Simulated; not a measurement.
# Sn2Zr6, a composed functional: a self-consistent calculation at fixed positions

Program: an electronic-structure code (development build), plane waves with its own PAW datasets. The cell is a known structure type with other elements put in, at an estimated volume, with no exact symmetry. It was generated, and needn't be a real material.

## Input

Lengths are in Å, energies in eV and positions fractional. Keys for the starting density, mixing and convergence are left out.

```yaml
crystal:
  lattice:
    - [5.46550354, 0.13183897, -0.04828259]
    - [0.13183897, 5.63423038, -0.1268153]
    - [-0.04828259, -0.1268153, 5.37470066]
  atoms:
    - { symbol: Sn, position: [0.001836, 0.00385, 0.996059] }
    - { symbol: Sn, position: [0.49496, 0.483565, 0.518967] }
    - { symbol: Zr, position: [0.250207, 0.997963, 0.507375] }
    - { symbol: Zr, position: [0.487598, 0.73818, 0.980079] }
    - { symbol: Zr, position: [0.739842, 0.007634, 0.502636] }
    - { symbol: Zr, position: [0.500614, 0.256882, 0.004375] }
    - { symbol: Zr, position: [0.011874, 0.504428, 0.746399] }
    - { symbol: Zr, position: [0.973636, 0.481904, 0.23748] }
kpoints:
  mp_grid: { grid: [4, 3, 4], shift: [0.5, 0.5, 0.5] }
magnetization:
  spin_polarized: false
scf:
  occupations: { method: gaussian, width: 0.094 }
  lower_state_search: "off"
hamiltonian:
  pseudopotentials: { kind: paw }
  xc: { exchange: slater, correlation: lda }
basis:
  ecutwfc: 420
```

## Result

- Free energy: -36226.7445 eV per cell, -4528.3431 eV per atom (its zero depends on the PAW datasets)
- Energy extrapolated to zero smearing: -36226.7186 eV per cell
- Valence electrons: 100
- k-points at the start of the run: 24
- Spin: not polarised

Electrons near each atom are the smooth valence density's integral over a sphere (radii in Å: Sn 1.40, Zr 1.40). The spheres may overlap, only waves up to 11 Å⁻¹ are summed, and the values aren't ionic charges.

| Atom | Electrons |
|---|---|
| Sn 1 | 12.58 |
| Sn 2 | 12.62 |
| Zr 3 | 10.26 |
| Zr 4 | 10.24 |
| Zr 5 | 10.26 |
| Zr 6 | 10.26 |
| Zr 7 | 10.32 |
| Zr 8 | 10.28 |

Long-wave Fourier components of the smooth valence density, as its integral over the cell times exp(-iG·r), in electrons:

| h k l | d, Å | Re | Im |
|---|---|---|---|
| 0 1 0 | 5.625 | -1.02 | -2.71 |
| 1 0 0 | 5.460 | -0.73 | -0.37 |
| 0 0 1 | 5.370 | 0.55 | 3.24 |
| 1 1 0 | 4.013 | 6.20 | -0.29 |
| 0 1 -1 | 3.975 | 5.13 | 1.51 |
| 1 0 -1 | 3.860 | 3.14 | 1.34 |
| 1 -1 0 | 3.829 | 3.66 | -0.67 |
| 0 1 1 | 3.799 | 0.84 | 0.31 |
| 1 0 1 | 3.798 | 7.51 | -1.81 |
| 1 1 -1 | 3.285 | 2.56 | -2.67 |
| 1 1 1 | 3.148 | -0.31 | -0.39 |
| 1 -1 1 | 3.147 | -0.58 | 1.84 |
| 1 -1 -1 | 3.089 | 2.03 | -0.50 |
| 0 2 0 | 2.812 | 26.4 | 1.41 |

This state isn't known to be the ground state.
